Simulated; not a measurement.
# BO4SbLi, PBE: a self-consistent calculation at fixed positions

Program: an electronic-structure code (development build), plane waves with its own PAW datasets. The cell is a known structure type with other elements put in, at an estimated volume. It was generated, and needn't be a real material.

## Input

Lengths are in Å, energies in eV and positions fractional. Keys for the starting density, mixing and convergence are left out.

```yaml
crystal:
  lattice:
    - [0.0, 4.786544, 0.0]
    - [4.786544, 0.0, 0.0]
    - [2.393272, 2.393272, -3.668911]
  atoms:
    - { symbol: B, position: [0.75, 0.25, 0.5] }
    - { symbol: O, position: [0.4177, 0.3012, 0.7358] }
    - { symbol: O, position: [0.6988, 0.1535, 0.2642] }
    - { symbol: O, position: [0.8465, 0.963, 0.7358] }
    - { symbol: O, position: [0.037, 0.5823, 0.2642] }
    - { symbol: Sb, position: [0.0, 0.0, 0.0] }
    - { symbol: Li, position: [0.5, 0.5, 0.0] }
kpoints:
  mp_grid: { grid: [5, 5, 5], shift: [0.0, 0.0, 0.0] }
magnetization:
  spin_polarized: false
scf:
  occupations: { method: fermi_dirac, width: 0.0211 }
  lower_state_search: "off"
hamiltonian:
  pseudopotentials: { kind: paw }
  xc: pbe
total_charge: -1
basis:
  ecutwfc: 420
```

## Result

- Free energy: -9106.2181 eV per cell, -1300.8883 eV per atom (its zero depends on the PAW datasets)
- Energy extrapolated to zero smearing: -9106.2181 eV per cell
- Valence electrons: 46
- k-points at the start of the run: 21
- Spin: not polarised

Electrons near each atom are the smooth valence density's integral over a sphere (radii in Å: B 1.15, O 0.95, Sb 1.40, Li 1.40). The spheres may overlap, only waves up to 11 Å⁻¹ are summed, and the values aren't ionic charges.

| Atom | Electrons |
|---|---|
| B 1 | 4.05 |
| O 2 | 5.90 |
| O 3 | 5.90 |
| O 4 | 5.90 |
| O 5 | 5.90 |
| Sb 6 | 14.59 |
| Li 7 | 3.02 |

Long-wave Fourier components of the smooth valence density, as its integral over the cell times exp(-iG·r), in electrons:

| h k l | d, Å | Re | Im |
|---|---|---|---|
| 0 1 0 | 4.009 | 10.4 | -7.06 |
| 0 1 1 | 4.009 | 10.4 | 7.06 |
| 1 0 0 | 4.009 | 10.4 | 7.06 |
| 1 0 1 | 4.009 | 10.4 | -7.06 |
| 0 0 1 | 3.669 | 8.85 | 0.00 |
| 1 1 1 | 3.385 | 8.14 | 0.00 |
| 1 -1 0 | 3.385 | 8.14 | 0.00 |
| 1 1 0 | 2.488 | 10.1 | 13.4 |
| 1 1 2 | 2.488 | 10.1 | -13.4 |
| 1 -1 1 | 2.488 | 10.1 | 13.4 |
| 1 -1 -1 | 2.488 | 10.1 | -13.4 |
| 0 2 1 | 2.393 | -1.20 | 0.00 |
| 2 0 1 | 2.393 | -1.20 | 0.00 |
| 0 1 2 | 2.178 | 3.50 | 2.44 |

This state isn't known to be the ground state.
